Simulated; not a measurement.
# S2Br8Mn2, r2SCAN: a self-consistent calculation at fixed positions

Program: an electronic-structure code (development build), plane waves with its own PAW datasets. The cell is a known structure type with other elements put in, at an estimated volume. It was generated, and needn't be a real material.

## Input

Lengths are in Å, energies in eV and positions fractional. Keys for the starting density, mixing and convergence are left out.

```yaml
crystal:
  lattice:
    - [4.76729117, 9.53458234, 4.76729117]
    - [4.76729117, 0.0, 4.76729117]
    - [-4.76729117, 0.0, 4.76729117]
  atoms:
    - { symbol: S, position: [0.0, 0.0, 0.0] }
    - { symbol: S, position: [0.5, 0.0, 0.5] }
    - { symbol: Br, position: [0.38, 0.88, 0.5] }
    - { symbol: Br, position: [0.88, 0.88, 0.0] }
    - { symbol: Br, position: [0.12, 0.88, 0.76] }
    - { symbol: Br, position: [0.62, 0.88, 0.26] }
    - { symbol: Br, position: [0.12, 0.88, 0.24] }
    - { symbol: Br, position: [0.62, 0.88, 0.74] }
    - { symbol: Br, position: [0.38, 0.36, 0.5] }
    - { symbol: Br, position: [0.88, 0.36, 0.0] }
    - { symbol: Mn, position: [0.25, 0.75, 0.5] }
    - { symbol: Mn, position: [0.75, 0.75, 0.0] }
kpoints:
  mp_grid: { grid: [2, 3, 3], shift: [0.5, 0.5, 0.0] }
magnetization:
  spin_polarized: true
scf:
  occupations: { method: fermi_dirac }
hamiltonian:
  pseudopotentials: { kind: paw }
  xc: r2scan
basis:
  ecutwfc: 500
```

## Result

- Free energy: -31942.6623 eV per cell, -2661.8885 eV per atom (its zero depends on the PAW datasets)
- Energy extrapolated to zero smearing: -31942.5460 eV per cell
- Valence electrons: 98
- k-points at the start of the run: 6
- Spin: collinear
- Total spin moment of the cell: about 4.4 μB

Electrons near each atom are the smooth valence density's integral over a sphere (radii in Å: S 1.32, Br 1.40, Mn 1.40). The spheres may overlap, only waves up to 11 Å⁻¹ are summed, and the values aren't ionic charges. The spin moments are the program's own, from other spheres that don't overlap.

| Atom | Electrons | Spin moment, μB |
|---|---|---|
| S 1 | 6.88 | -0.25 |
| S 2 | 6.88 | -0.25 |
| Br 3 | 6.76 | -0.03 |
| Br 4 | 6.76 | -0.03 |
| Br 5 | 6.76 | -0.03 |
| Br 6 | 6.76 | -0.03 |
| Br 7 | 6.76 | -0.03 |
| Br 8 | 6.76 | -0.03 |
| Br 9 | 6.76 | -0.03 |
| Br 10 | 6.76 | -0.03 |
| Mn 11 | 15.54 | 2.56 |
| Mn 12 | 15.54 | 2.56 |

Long-wave Fourier components of the smooth valence density, as its integral over the cell times exp(-iG·r), in electrons:

| h k l | d, Å | Re | Im |
|---|---|---|---|
| 0 1 0 | 5.505 | 25.7 | 40.2 |
| 1 0 1 | 5.505 | 25.7 | 40.2 |
| 1 0 -1 | 5.505 | 25.7 | 40.2 |
| 2 1 0 | 5.505 | 25.7 | -40.2 |
| 1 1 1 | 4.767 | -14.7 | 0.00 |
| 1 1 -1 | 4.767 | -14.7 | 0.00 |
| 2 0 0 | 4.767 | -14.7 | -0.01 |
| 0 0 2 | 3.371 | 28.3 | 0.00 |
| 1 -1 1 | 3.371 | 28.3 | 0.00 |
| 1 -1 -1 | 3.371 | 28.3 | 0.00 |
| 2 2 0 | 3.371 | 28.3 | 0.00 |
| 3 1 -1 | 3.371 | 28.3 | 0.00 |
| 3 1 1 | 3.371 | 28.3 | 0.00 |
| 3 2 -1 | 2.875 | -2.43 | 12.8 |

This state isn't known to be the ground state.
